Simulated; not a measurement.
# Sn6Sm8, r2SCAN: a self-consistent calculation at fixed positions

Program: an electronic-structure code (development build), plane waves with its own PAW datasets. The cell matches entry 1541119 of the Crystallography Open Database, at 0.995 times its volume per atom.

## Input

Lengths are in Å, energies in eV and positions fractional. Keys for the starting density, mixing and convergence are left out.

```yaml
crystal:
  lattice:
    - [-4.56785592, 4.56785592, 4.56785592]
    - [4.56785592, -4.56785592, 4.56785592]
    - [4.56785592, 4.56785592, -4.56785592]
  atoms:
    - { symbol: Sn, position: [0.25, 0.625, 0.375] }
    - { symbol: Sn, position: [0.375, 0.25, 0.625] }
    - { symbol: Sn, position: [0.75, 0.875, 0.125] }
    - { symbol: Sn, position: [0.125, 0.75, 0.875] }
    - { symbol: Sn, position: [0.625, 0.375, 0.25] }
    - { symbol: Sn, position: [0.875, 0.125, 0.75] }
    - { symbol: Sm, position: [0.148, 0.148, 0.148] }
    - { symbol: Sm, position: [0.852, 0.5, 0.0] }
    - { symbol: Sm, position: [0.5, 0.0, 0.352] }
    - { symbol: Sm, position: [0.0, 0.852, 0.5] }
    - { symbol: Sm, position: [0.352, 0.5, 0.0] }
    - { symbol: Sm, position: [0.648, 0.648, 0.648] }
    - { symbol: Sm, position: [0.0, 0.352, 0.5] }
    - { symbol: Sm, position: [0.5, 0.0, 0.852] }
kpoints:
  mp_grid: { grid: [3, 3, 3], shift: [0.0, 0.0, 0.0] }
magnetization:
  spin_polarized: false
scf:
  occupations: { method: cold, width: 0.0417 }
hamiltonian:
  pseudopotentials: { kind: paw }
  xc: r2scan
basis:
  ecutwfc: 500
```

## Result

- Free energy: -102265.9455 eV per cell, -7304.7104 eV per atom (its zero depends on the PAW datasets)
- Energy extrapolated to zero smearing: -102265.9534 eV per cell
- Valence electrons: 212
- k-points at the start of the run: 14 (the crystal's symmetry wasn't imposed)
- Spin: not polarised

Electrons near each atom are the smooth valence density's integral over a sphere (radii in Å: Sn 1.40, Sm 1.40). The spheres may overlap, only waves up to 11 Å⁻¹ are summed, and the values aren't ionic charges.

| Atom | Electrons |
|---|---|
| Sn 1 | 12.52 |
| Sn 2 | 12.52 |
| Sn 3 | 12.52 |
| Sn 4 | 12.52 |
| Sn 5 | 12.52 |
| Sn 6 | 12.52 |
| Sm 7 | 13.75 |
| Sm 8 | 13.76 |
| Sm 9 | 13.76 |
| Sm 10 | 13.76 |
| Sm 11 | 13.76 |
| Sm 12 | 13.75 |
| Sm 13 | 13.76 |
| Sm 14 | 13.76 |

Long-wave Fourier components of the smooth valence density, as its integral over the cell times exp(-iG·r), in electrons:

| h k l | d, Å | Re | Im |
|---|---|---|---|
| 0 1 1 | 3.730 | -7.19 | 7.64 |
| 0 1 -2 | 3.730 | -7.24 | 7.66 |
| 0 2 -1 | 3.730 | 7.24 | 7.66 |
| 1 0 1 | 3.730 | -7.19 | 7.64 |
| 1 0 -2 | 3.730 | 7.24 | -7.66 |
| 1 1 0 | 3.730 | -7.19 | 7.64 |
| 1 1 -2 | 3.730 | 7.16 | -7.70 |
| 1 -2 0 | 3.730 | -7.24 | 7.66 |
| 1 -2 1 | 3.730 | 7.16 | -7.70 |
| 2 0 -1 | 3.730 | -7.24 | -7.66 |
| 2 -1 0 | 3.730 | 7.24 | 7.66 |
| 2 -1 -1 | 3.730 | 7.16 | 7.70 |
| 0 0 2 | 3.230 | 9.19 | -0.03 |
| 0 2 0 | 3.230 | 9.19 | -0.03 |

This state isn't known to be the ground state.
